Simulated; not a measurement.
# TiCs2Br5, r2SCAN: a self-consistent calculation at fixed positions

Program: an electronic-structure code (development build), plane waves with its own PAW datasets. The cell is a crystal's, with a point defect. It was generated, and needn't be a real material.

## Input

Lengths are in Å, energies in eV and positions fractional. Keys for the starting density, mixing and convergence are left out.

```yaml
crystal:
  lattice:
    - [0.002611, 5.365398, 5.432112]
    - [5.426855, 0.002393, 5.432329]
    - [5.447809, 5.38657, -0.01856]
  atoms:
    - { symbol: Ti, position: [0.014195, 0.989175, 0.998293] }
    - { symbol: Cs, position: [0.256968, 0.263005, 0.253766] }
    - { symbol: Cs, position: [0.752642, 0.743536, 0.755868] }
    - { symbol: Br, position: [0.758149, 0.217775, 0.269532] }
    - { symbol: Br, position: [0.206482, 0.770884, 0.219376] }
    - { symbol: Br, position: [0.216347, 0.758566, 0.791843] }
    - { symbol: Br, position: [0.769635, 0.249372, 0.748425] }
    - { symbol: Br, position: [0.218251, 0.205834, 0.798186] }
kpoints:
  mp_grid: { grid: [3, 3, 3], shift: [0.0, 0.0, 0.5] }
magnetization:
  spin_polarized: false
scf:
  occupations: { method: fermi_dirac }
  lower_state_search: "off"
hamiltonian:
  pseudopotentials: { kind: paw }
  xc: r2scan
basis:
  ecutwfc: 500
```

## Result

- Free energy: -27853.0074 eV per cell, -3481.6259 eV per atom (its zero depends on the PAW datasets)
- Energy extrapolated to zero smearing: -27852.8818 eV per cell
- Valence electrons: 65
- k-points at the start of the run: 14
- Spin: not polarised

Electrons near each atom are the smooth valence density's integral over a sphere (radii in Å: Ti 1.40, Cs 1.40, Br 1.40). The spheres may overlap, only waves up to 11 Å⁻¹ are summed, and the values aren't ionic charges.

| Atom | Electrons |
|---|---|
| Ti 1 | 11.18 |
| Cs 2 | 6.67 |
| Cs 3 | 6.67 |
| Br 4 | 6.10 |
| Br 5 | 6.27 |
| Br 6 | 6.19 |
| Br 7 | 6.11 |
| Br 8 | 6.22 |

Long-wave Fourier components of the smooth valence density, as its integral over the cell times exp(-iG·r), in electrons:

| h k l | d, Å | Re | Im |
|---|---|---|---|
| 0 0 1 | 6.279 | 13.9 | 5.75 |
| 1 1 1 | 6.250 | 15.5 | -5.74 |
| 0 1 0 | 6.246 | 13.3 | -5.08 |
| 1 0 0 | 6.246 | 15.0 | -6.26 |
| 1 1 0 | 5.441 | 14.6 | -0.32 |
| 0 1 1 | 5.436 | 3.20 | 2.95 |
| 1 0 1 | 5.375 | 3.49 | -3.65 |
| 1 0 -1 | 3.852 | 14.2 | -5.39 |
| 1 2 1 | 3.839 | 13.6 | -2.21 |
| 0 1 -1 | 3.830 | 13.8 | 1.73 |
| 1 1 2 | 3.830 | 5.59 | -1.31 |
| 2 1 1 | 3.817 | 14.2 | -4.48 |
| 1 -1 0 | 3.814 | 5.32 | -2.94 |
| 1 1 -1 | 3.285 | 5.04 | 2.35 |

This state isn't known to be the ground state.
